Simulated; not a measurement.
# O10Ge4Ca2, PBE: a self-consistent calculation at fixed positions

Program: an electronic-structure code (development build), plane waves with its own PAW datasets. The cell is strained, with displaced atoms. It was generated, and needn't be a real material.

## Input

Lengths are in Å, energies in eV and positions fractional. Keys for the starting density, mixing and convergence are left out.

```yaml
crystal:
  lattice:
    - [5.440087, -0.00749, 0.016713]
    - [-1.608986, 5.299853, 0.001847]
    - [-1.415462, -2.269962, 6.29063]
  atoms:
    - { symbol: O, position: [0.080303, 0.663463, 0.376894] }
    - { symbol: Ge, position: [0.984961, 0.009943, 0.010402] }
    - { symbol: Ge, position: [0.730201, 0.299749, 0.768258] }
    - { symbol: O, position: [0.286842, 0.859667, 0.096402] }
    - { symbol: O, position: [0.25697, 0.353068, 0.07363] }
    - { symbol: Ca, position: [0.362243, 0.67833, 0.730982] }
    - { symbol: O, position: [0.663655, 0.106894, 0.895462] }
    - { symbol: Ge, position: [0.96709, 0.987215, 0.482415] }
    - { symbol: Ca, position: [0.693556, 0.335117, 0.28417] }
    - { symbol: O, position: [0.654568, 0.774401, 0.453505] }
    - { symbol: O, position: [0.392437, 0.234899, 0.569882] }
    - { symbol: O, position: [0.915978, 0.061347, 0.264199] }
    - { symbol: O, position: [0.728993, 0.64391, 0.924479] }
    - { symbol: Ge, position: [0.312376, 0.6556, 0.24163] }
    - { symbol: O, position: [0.04963, 0.877841, 0.723853] }
    - { symbol: O, position: [0.92976, 0.293756, 0.616203] }
kpoints:
  mp_grid: { grid: [4, 4, 3], shift: [0.0, 0.5, 0.0] }
magnetization:
  spin_polarized: false
scf:
  occupations: { method: fermi_dirac }
  lower_state_search: "off"
hamiltonian:
  pseudopotentials: { kind: paw }
  xc: pbe
basis:
  ecutwfc: 420
```

## Result

- Free energy: -26491.4443 eV per cell, -1655.7153 eV per atom (its zero depends on the PAW datasets)
- Energy extrapolated to zero smearing: -26491.4443 eV per cell
- Valence electrons: 136
- k-points at the start of the run: 24
- Spin: not polarised

Electrons near each atom are the smooth valence density's integral over a sphere (radii in Å: O 0.95, Ge 1.40, Ca 1.40). The spheres may overlap, only waves up to 11 Å⁻¹ are summed, and the values aren't ionic charges.

| Atom | Electrons |
|---|---|
| O 1 | 5.84 |
| Ge 2 | 13.83 |
| Ge 3 | 15.45 |
| O 4 | 5.80 |
| O 5 | 5.84 |
| Ca 6 | 8.61 |
| O 7 | 5.98 |
| Ge 8 | 15.36 |
| Ca 9 | 8.64 |
| O 10 | 5.84 |
| O 11 | 5.66 |
| O 12 | 5.98 |
| O 13 | 5.70 |
| Ge 14 | 15.26 |
| O 15 | 5.69 |
| O 16 | 5.95 |

Long-wave Fourier components of the smooth valence density, as its integral over the cell times exp(-iG·r), in electrons:

| h k l | d, Å | Re | Im |
|---|---|---|---|
| 0 0 1 | 6.298 | -1.75 | -1.16 |
| 0 1 0 | 4.985 | 13.1 | 1.08 |
| 1 0 0 | 4.961 | 16.7 | 6.68 |
| 0 1 -1 | 4.773 | -11.2 | -2.83 |
| 1 0 -1 | 4.636 | 11.2 | 0.02 |
| 1 -1 0 | 4.409 | 2.08 | 8.42 |
| 1 -1 1 | 3.666 | 8.25 | -3.48 |
| 1 -1 -1 | 3.560 | -10.5 | 4.13 |
| 1 0 1 | 3.427 | -19.1 | -5.37 |
| 0 1 1 | 3.390 | 13.3 | 0.51 |
| 1 1 -1 | 3.251 | -3.20 | -0.50 |
| 0 1 -2 | 3.195 | 31.5 | 0.79 |
| 0 0 2 | 3.149 | -4.44 | 1.64 |
| 1 0 -2 | 3.118 | 38.7 | 1.75 |

This state isn't known to be the ground state.
